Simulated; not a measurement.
# Re2B2Si2, a composed functional: a self-consistent calculation at fixed positions

Program: an electronic-structure code (development build), plane waves with its own PAW datasets. The cell is a known structure type with other elements put in, at an estimated volume. It was generated, and needn't be a real material.

## Input

Lengths are in Å, energies in eV and positions fractional. Keys for the starting density, mixing and convergence are left out.

```yaml
crystal:
  lattice:
    - [2.926531, 0.0, 0.0]
    - [0.0, 2.926531, 0.0]
    - [0.0, 0.0, 7.379088]
  atoms:
    - { symbol: Re, position: [0.75, 0.75, 0.73063] }
    - { symbol: Re, position: [0.25, 0.25, 0.26937] }
    - { symbol: B, position: [0.25, 0.25, 0.9146] }
    - { symbol: B, position: [0.75, 0.75, 0.0854] }
    - { symbol: Si, position: [0.75, 0.75, 0.4152] }
    - { symbol: Si, position: [0.25, 0.25, 0.5848] }
kpoints:
  mp_grid: { grid: [6, 6, 3], shift: [0.5, 0.5, 0.0] }
magnetization:
  spin_polarized: false
scf:
  occupations: { method: fermi_dirac, width: 0.0185 }
  lower_state_search: "off"
hamiltonian:
  pseudopotentials: { kind: paw }
  xc: { exchange: rpw86, correlation: lda }
basis:
  ecutwfc: 420
```

## Result

- Free energy: -23701.8224 eV per cell, -3950.3037 eV per atom (its zero depends on the PAW datasets)
- Energy extrapolated to zero smearing: -23701.8224 eV per cell
- Valence electrons: 44
- k-points at the start of the run: 12
- Spin: not polarised

Electrons near each atom are the smooth valence density's integral over a sphere (radii in Å: Re 1.40, B 1.15, Si 1.40). The spheres may overlap, only waves up to 11 Å⁻¹ are summed, and the values aren't ionic charges.

| Atom | Electrons |
|---|---|
| Re 1 | 14.48 |
| Re 2 | 14.48 |
| B 3 | 2.59 |
| B 4 | 2.59 |
| Si 5 | 5.20 |
| Si 6 | 5.20 |

Long-wave Fourier components of the smooth valence density, as its integral over the cell times exp(-iG·r), in electrons:

| h k l | d, Å | Re | Im |
|---|---|---|---|
| 0 0 1 | 7.379 | -4.42 | 0.00 |
| 0 0 2 | 3.689 | -15.9 | 0.00 |
| 0 1 1 | 2.720 | -12.7 | 0.00 |
| 0 1 -1 | 2.720 | 12.7 | 0.00 |
| 1 0 1 | 2.720 | -12.7 | 0.00 |
| 1 0 -1 | 2.720 | 12.7 | 0.00 |
| 0 0 3 | 2.460 | 4.79 | 0.00 |
| 0 1 2 | 2.293 | 3.56 | 0.00 |
| 0 1 -2 | 2.293 | -3.56 | 0.00 |
| 1 0 2 | 2.293 | 3.56 | 0.00 |
| 1 0 -2 | 2.293 | -3.56 | 0.00 |
| 1 1 0 | 2.069 | -11.1 | 0.00 |
| 1 -1 0 | 2.069 | 11.1 | 0.00 |
| 1 1 1 | 1.992 | 0.51 | 0.00 |

This state isn't known to be the ground state.
